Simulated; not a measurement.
# Bi4La2Au2, a composed functional: a self-consistent calculation at fixed positions

Program: an electronic-structure code (development build), plane waves with its own PAW datasets. The cell is a known structure type with other elements put in, at an estimated volume. It was generated, and needn't be a real material.

## Input

Lengths are in Å, energies in eV and positions fractional. Keys for the starting density, mixing and convergence are left out.

```yaml
crystal:
  lattice:
    - [4.671152, 0.0, 0.0]
    - [0.0, 4.671152, 0.0]
    - [0.0, 0.0, 9.9703]
  atoms:
    - { symbol: Bi, position: [0.25, 0.25, 0.81824] }
    - { symbol: Bi, position: [0.75, 0.75, 0.18176] }
    - { symbol: La, position: [0.75, 0.75, 0.7625] }
    - { symbol: La, position: [0.25, 0.25, 0.2375] }
    - { symbol: Bi, position: [0.75, 0.25, 0.5] }
    - { symbol: Bi, position: [0.25, 0.75, 0.5] }
    - { symbol: Au, position: [0.75, 0.25, 0.0] }
    - { symbol: Au, position: [0.25, 0.75, 0.0] }
kpoints:
  mp_grid: { grid: [3, 3, 1], shift: [0, 0, 0] }
magnetization:
  spin_polarized: false
scf:
  occupations: { method: fermi_dirac }
hamiltonian:
  pseudopotentials: { kind: paw }
  xc: { exchange: pbesol, correlation: pbesol, exx: { coeff: 0.257 } }
basis:
  ecutwfc: 420
```

## Result

The hybrid ran on the mesh above. Its free energy and density were then corrected to a 4×4×2 mesh, by adding the change that a PBEsol run showed between the two meshes.

- Free energy: -87628.9544 eV per cell, -10953.6193 eV per atom (its zero depends on the PAW datasets)
- Valence electrons: 120
- k-points at the start of the run: 3
- Spin: not polarised

Electrons near each atom are the smooth valence density's integral over a sphere (radii in Å: Bi 1.40, La 1.40, Au 1.40). The spheres may overlap, only waves up to 11 Å⁻¹ are summed, and the values aren't ionic charges.

| Atom | Electrons |
|---|---|
| Bi 1 | 12.93 |
| Bi 2 | 12.93 |
| La 3 | 8.14 |
| La 4 | 8.14 |
| Bi 5 | 12.85 |
| Bi 6 | 12.85 |
| Au 7 | 17.87 |
| Au 8 | 17.87 |

Long-wave Fourier components of the smooth valence density, as its integral over the cell times exp(-iG·r), in electrons:

| h k l | d, Å | Re | Im |
|---|---|---|---|
| 0 0 1 | 9.970 | 21.4 | 0.00 |
| 0 0 2 | 4.985 | 25.3 | 0.00 |
| 0 1 1 | 4.230 | 6.84 | 0.00 |
| 0 1 -1 | 4.230 | -6.84 | 0.00 |
| 1 0 1 | 4.230 | 6.84 | 0.00 |
| 1 0 -1 | 4.230 | -6.84 | 0.00 |
| 0 1 2 | 3.409 | 12.0 | 0.00 |
| 0 1 -2 | 3.409 | -12.0 | 0.00 |
| 1 0 2 | 3.409 | 12.0 | 0.00 |
| 1 0 -2 | 3.409 | -12.0 | 0.00 |
| 0 0 3 | 3.323 | -10.9 | 0.00 |
| 1 1 0 | 3.303 | 16.4 | 0.00 |
| 1 -1 0 | 3.303 | -16.4 | 0.00 |
| 1 1 1 | 3.135 | 0.31 | 0.00 |

This state isn't known to be the ground state.
